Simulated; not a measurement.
# GdNd, a composed functional: a self-consistent calculation at fixed positions

Program: an electronic-structure code (development build), plane waves with its own PAW datasets. The cell is a known structure type with other elements put in, at an estimated volume. It was generated, and needn't be a real material.

## Input

Lengths are in Å, energies in eV and positions fractional. Keys for the starting density, mixing and convergence are left out.

```yaml
crystal:
  lattice:
    - [0.0, 3.163645, 3.163645]
    - [3.163645, 0.0, 3.163645]
    - [3.163645, 3.163645, 0.0]
  atoms:
    - { symbol: Gd, position: [0.5, 0.5, 0.5] }
    - { symbol: Nd, position: [0.0, 0.0, 0.0] }
kpoints:
  mp_grid: { grid: [5, 5, 5], shift: [0.0, 0.0, 0.0] }
magnetization:
  spin_polarized: false
scf:
  occupations: { method: fermi_dirac, width: 0.1475 }
  lower_state_search: standard
hamiltonian:
  pseudopotentials: { kind: paw }
  xc: { exchange: r2scan, correlation: pbesol }
basis:
  ecutwfc: 500
```

## Result

- Free energy: -16701.6470 eV per cell, -8350.8235 eV per atom (its zero depends on the PAW datasets)
- Energy extrapolated to zero smearing: -16701.2914 eV per cell
- Valence electrons: 32
- k-points at the start of the run: 63 (the crystal's symmetry wasn't imposed)
- Spin: not polarised

Electrons near each atom are the smooth valence density's integral over a sphere (radii in Å: Gd 1.40, Nd 1.40). The spheres may overlap, only waves up to 11 Å⁻¹ are summed, and the values aren't ionic charges.

| Atom | Electrons |
|---|---|
| Gd 1 | 16.00 |
| Nd 2 | 11.68 |

Long-wave Fourier components of the smooth valence density, as its integral over the cell times exp(-iG·r), in electrons:

| h k l | d, Å | Re | Im |
|---|---|---|---|
| 0 0 1 | 3.653 | -4.08 | 0.00 |
| 0 1 0 | 3.653 | -4.11 | 0.00 |
| 1 0 0 | 3.653 | -4.08 | 0.00 |
| 1 1 1 | 3.653 | -4.08 | 0.00 |
| 0 1 1 | 3.164 | 17.8 | 0.00 |
| 1 0 1 | 3.164 | 17.8 | 0.00 |
| 1 1 0 | 3.164 | 17.8 | 0.00 |
| 0 1 -1 | 2.237 | 12.0 | 0.00 |
| 1 0 -1 | 2.237 | 12.0 | 0.00 |
| 1 1 2 | 2.237 | 12.0 | 0.00 |
| 1 2 1 | 2.237 | 12.0 | 0.00 |
| 1 -1 0 | 2.237 | 12.0 | 0.00 |
| 2 1 1 | 2.237 | 12.0 | 0.00 |
| 0 1 2 | 1.908 | -3.37 | 0.00 |

This state isn't known to be the ground state.
